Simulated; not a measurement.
# Cu4Si4Er3, a composed functional: a self-consistent calculation at fixed positions

Program: an electronic-structure code (development build), plane waves with its own PAW datasets. The cell is a known structure type with other elements put in, then strained and with its atoms displaced. It was generated, and needn't be a real material.

## Input

Lengths are in Å, energies in eV and positions fractional. Keys for the starting density, mixing and convergence are left out.

```yaml
crystal:
  lattice:
    - [0.017037, 0.105937, 3.921478]
    - [0.009653, -6.481712, -0.168509]
    - [6.897281, 3.177811, -1.848198]
  atoms:
    - { symbol: Cu, position: [0.321617, 0.144048, 0.649433] }
    - { symbol: Cu, position: [0.677819, 0.858793, 0.337488] }
    - { symbol: Cu, position: [0.318119, 0.518915, 0.664713] }
    - { symbol: Cu, position: [0.67937, 0.486027, 0.343699] }
    - { symbol: Si, position: [0.499998, 0.803694, 0.008884] }
    - { symbol: Si, position: [0.490302, 0.181, 0.994221] }
    - { symbol: Si, position: [0.214754, 0.709266, 0.42066] }
    - { symbol: Si, position: [0.781088, 0.283766, 0.571023] }
    - { symbol: Er, position: [0.974491, 0.492135, 0.994594] }
    - { symbol: Er, position: [0.11918, 0.137278, 0.275797] }
    - { symbol: Er, position: [0.87392, 0.872159, 0.739675] }
kpoints:
  mp_grid: { grid: [5, 3, 3], shift: [0.5, 0.5, 0.0] }
magnetization:
  spin_polarized: false
scf:
  occupations: { method: fermi_dirac }
  lower_state_search: standard
hamiltonian:
  pseudopotentials: { kind: paw }
  xc: { exchange: r2scan, correlation: pbe }
basis:
  ecutwfc: 500
```

## Result

- Free energy: -65368.2055 eV per cell, -5942.5641 eV per atom (its zero depends on the PAW datasets)
- Energy extrapolated to zero smearing: -65367.6275 eV per cell
- Valence electrons: 158
- k-points at the start of the run: 23
- Spin: not polarised

Electrons near each atom are the smooth valence density's integral over a sphere (radii in Å: Cu 1.40, Si 1.40, Er 1.40). The spheres may overlap, only waves up to 11 Å⁻¹ are summed, and the values aren't ionic charges.

| Atom | Electrons |
|---|---|
| Cu 1 | 18.94 |
| Cu 2 | 18.94 |
| Cu 3 | 18.87 |
| Cu 4 | 18.88 |
| Si 5 | 3.57 |
| Si 6 | 3.55 |
| Si 7 | 3.67 |
| Si 8 | 3.75 |
| Er 9 | 20.07 |
| Er 10 | 20.10 |
| Er 11 | 20.06 |

Long-wave Fourier components of the smooth valence density, as its integral over the cell times exp(-iG·r), in electrons:

| h k l | d, Å | Re | Im |
|---|---|---|---|
| 0 0 1 | 6.910 | -22.9 | 0.36 |
| 0 1 0 | 5.871 | -5.46 | -1.31 |
| 0 1 -1 | 5.856 | -6.55 | 2.30 |
| 1 0 0 | 3.777 | 9.76 | 2.94 |
| 1 0 -1 | 3.760 | 0.47 | 3.40 |
| 0 1 1 | 3.760 | -15.5 | 0.62 |
| 0 1 -2 | 3.748 | -14.0 | -2.55 |
| 0 0 2 | 3.455 | -34.9 | 3.85 |
| 1 -1 0 | 3.433 | 34.8 | 0.30 |
| 1 1 -1 | 3.276 | 36.2 | -1.82 |
| 0 2 -1 | 3.237 | 4.59 | 1.81 |
| 1 -1 1 | 3.082 | -28.4 | -1.22 |
| 1 -1 -1 | 3.068 | -29.3 | 0.10 |
| 1 0 1 | 2.997 | 46.2 | 4.00 |

This state isn't known to be the ground state.
